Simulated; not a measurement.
# RuLu, a composed functional: a self-consistent calculation at fixed positions

Program: an electronic-structure code (development build), plane waves with its own PAW datasets. The cell matches entry 1523886 of the Crystallography Open Database, at 1.046 times its volume per atom.

## Input

Lengths are in Å, energies in eV and positions fractional. Keys for the starting density, mixing and convergence are left out.

```yaml
crystal:
  lattice:
    - [3.379468, 0.0, 0.0]
    - [0.0, 3.379468, 0.0]
    - [0.0, 0.0, 3.379468]
  atoms:
    - { symbol: Ru, position: [0.5, 0.5, 0.5] }
    - { symbol: Lu, position: [0.0, 0.0, 0.0] }
kpoints:
  mp_grid: { grid: [3, 3, 3], shift: [0, 0, 0] }
magnetization:
  spin_polarized: false
scf:
  occupations: { method: fermi_dirac }
hamiltonian:
  pseudopotentials: { kind: paw }
  xc:
    exchange: pbe
    correlation: pbe
    exx: { coeff: 0.483, omega: 0.224 }
basis:
  ecutwfc: 420
```

## Result

The hybrid ran on the mesh above. Its free energy and density were then corrected to a 5×5×5 mesh, by adding the change that a PBE run showed between the two meshes.

- Free energy: -20614.9429 eV per cell, -10307.4714 eV per atom (its zero depends on the PAW datasets)
- Valence electrons: 41
- k-points at the start of the run: 4
- Spin: not polarised

Electrons near each atom are the smooth valence density's integral over a sphere (radii in Å: Ru 1.40, Lu 1.40). The spheres may overlap, only waves up to 11 Å⁻¹ are summed, and the values aren't ionic charges.

| Atom | Electrons |
|---|---|
| Ru 1 | 15.17 |
| Lu 2 | 23.02 |

Long-wave Fourier components of the smooth valence density, as its integral over the cell times exp(-iG·r), in electrons:

| h k l | d, Å | Re | Im |
|---|---|---|---|
| 0 0 1 | 3.380 | 7.59 | 0.00 |
| 0 1 0 | 3.380 | 7.59 | 0.00 |
| 1 0 0 | 3.380 | 7.59 | 0.00 |
| 0 1 1 | 2.390 | 22.3 | 0.00 |
| 0 1 -1 | 2.390 | 22.3 | 0.00 |
| 1 0 1 | 2.390 | 22.3 | 0.00 |
| 1 0 -1 | 2.390 | 22.3 | 0.00 |
| 1 1 0 | 2.390 | 22.3 | 0.00 |
| 1 -1 0 | 2.390 | 22.3 | 0.00 |
| 1 1 1 | 1.951 | 6.75 | 0.00 |
| 1 1 -1 | 1.951 | 6.75 | 0.00 |
| 1 -1 1 | 1.951 | 6.75 | 0.00 |
| 1 -1 -1 | 1.951 | 6.75 | 0.00 |
| 0 0 2 | 1.690 | 14.3 | 0.00 |

A later search on this cell and these settings reached a state 35 meV per atom lower, so the state above isn't the ground state.
